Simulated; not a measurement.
# TiI, BLYP: a self-consistent calculation at fixed positions

Program: an electronic-structure code (development build), plane waves with its own PAW datasets. The cell is a known structure type with other elements put in, at an estimated volume. It was generated, and needn't be a real material.

## Input

Lengths are in Å, energies in eV and positions fractional. Keys for the starting density, mixing and convergence are left out.

```yaml
crystal:
  lattice:
    - [0.0, 3.050516, 3.050516]
    - [3.050516, 0.0, 3.050516]
    - [3.050516, 3.050516, 0.0]
  atoms:
    - { symbol: Ti, position: [0.0, 0.0, 0.0] }
    - { symbol: I, position: [0.5, 0.5, 0.5] }
kpoints:
  mp_grid: { grid: [5, 5, 5], shift: [0.0, 0.0, 0.0] }
magnetization:
  spin_polarized: false
scf:
  occupations: { method: fermi_dirac, width: 0.0462 }
  lower_state_search: "off"
hamiltonian:
  pseudopotentials: { kind: paw }
  xc: blyp
basis:
  ecutwfc: 420
```

## Result

- Free energy: -10035.4752 eV per cell, -5017.7376 eV per atom (its zero depends on the PAW datasets)
- Energy extrapolated to zero smearing: -10035.4487 eV per cell
- Valence electrons: 29
- k-points at the start of the run: 10
- Spin: not polarised

Electrons near each atom are the smooth valence density's integral over a sphere (radii in Å: Ti 1.40, I 1.40). The spheres may overlap, only waves up to 11 Å⁻¹ are summed, and the values aren't ionic charges.

| Atom | Electrons |
|---|---|
| Ti 1 | 10.64 |
| I 2 | 15.17 |

Long-wave Fourier components of the smooth valence density, as its integral over the cell times exp(-iG·r), in electrons:

| h k l | d, Å | Re | Im |
|---|---|---|---|
| 1 1 1 | 3.522 | -3.24 | 0.00 |
| 0 0 1 | 3.522 | -3.24 | 0.00 |
| 0 1 0 | 3.522 | -3.24 | 0.00 |
| 1 0 0 | 3.522 | -3.24 | 0.00 |
| 0 1 1 | 3.050 | 17.7 | 0.00 |
| 1 0 1 | 3.050 | 17.7 | 0.00 |
| 1 1 0 | 3.050 | 17.7 | 0.00 |
| 0 1 -1 | 2.157 | 12.6 | 0.00 |
| 1 0 -1 | 2.157 | 12.6 | 0.00 |
| 1 1 2 | 2.157 | 12.6 | 0.00 |
| 1 2 1 | 2.157 | 12.6 | 0.00 |
| 1 -1 0 | 2.157 | 12.6 | 0.00 |
| 2 1 1 | 2.157 | 12.6 | 0.00 |
| 1 2 2 | 1.839 | -1.33 | 0.00 |

This state isn't known to be the ground state.
